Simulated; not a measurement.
# InNi2P, a composed functional: a self-consistent calculation at fixed positions

Program: an electronic-structure code (development build), plane waves with its own PAW datasets. The cell is a known structure type with other elements put in, then strained and with its atoms displaced. It was generated, and needn't be a real material.

## Input

Lengths are in Å, energies in eV and positions fractional. Keys for the starting density, mixing and convergence are left out.

```yaml
crystal:
  lattice:
    - [-0.000133, 3.157654, 3.136488]
    - [3.146933, -0.007593, 3.143949]
    - [3.132877, 3.151059, 0.006463]
  atoms:
    - { symbol: In, position: [0.022934, 0.057709, 0.956581] }
    - { symbol: Ni, position: [0.217799, 0.21072, 0.318676] }
    - { symbol: Ni, position: [0.700648, 0.762282, 0.769359] }
    - { symbol: P, position: [0.505435, 0.503065, 0.458236] }
kpoints:
  mp_grid: { grid: [5, 5, 5], shift: [0.5, 0.0, 0.5] }
magnetization:
  spin_polarized: false
scf:
  occupations: { method: cold, width: 0.1436 }
  lower_state_search: "off"
hamiltonian:
  pseudopotentials: { kind: paw }
  xc: { exchange: { b88: 0.12, pbe: 0.88 }, correlation: pbe }
basis:
  ecutwfc: 420
```

## Result

- Free energy: -18036.7046 eV per cell, -4509.1762 eV per atom (its zero depends on the PAW datasets)
- Energy extrapolated to zero smearing: -18036.7038 eV per cell
- Valence electrons: 54
- k-points at the start of the run: 63
- Spin: not polarised

Electrons near each atom are the smooth valence density's integral over a sphere (radii in Å: In 1.40, Ni 1.38, P 1.39). The spheres may overlap, only waves up to 11 Å⁻¹ are summed, and the values aren't ionic charges.

| Atom | Electrons |
|---|---|
| In 1 | 11.68 |
| Ni 2 | 17.62 |
| Ni 3 | 17.56 |
| P 4 | 4.34 |

Long-wave Fourier components of the smooth valence density, as its integral over the cell times exp(-iG·r), in electrons:

| h k l | d, Å | Re | Im |
|---|---|---|---|
| 0 1 0 | 3.643 | 10.5 | -2.65 |
| 1 0 0 | 3.631 | 4.67 | -1.59 |
| 1 1 1 | 3.631 | 7.50 | -2.44 |
| 0 0 1 | 3.621 | 1.66 | 2.99 |
| 1 0 1 | 3.158 | -17.6 | 2.04 |
| 0 1 1 | 3.140 | -17.7 | 5.12 |
| 1 1 0 | 3.137 | -17.3 | -13.3 |
| 1 -1 0 | 2.232 | 27.9 | 4.99 |
| 0 1 -1 | 2.226 | 25.2 | 4.31 |
| 2 1 1 | 2.225 | 27.2 | 5.25 |
| 1 2 1 | 2.224 | 27.5 | 0.41 |
| 1 1 2 | 2.222 | 27.7 | -4.27 |
| 1 0 -1 | 2.214 | 24.9 | 9.18 |
| 1 -1 1 | 1.905 | -3.56 | 2.80 |

This state isn't known to be the ground state.
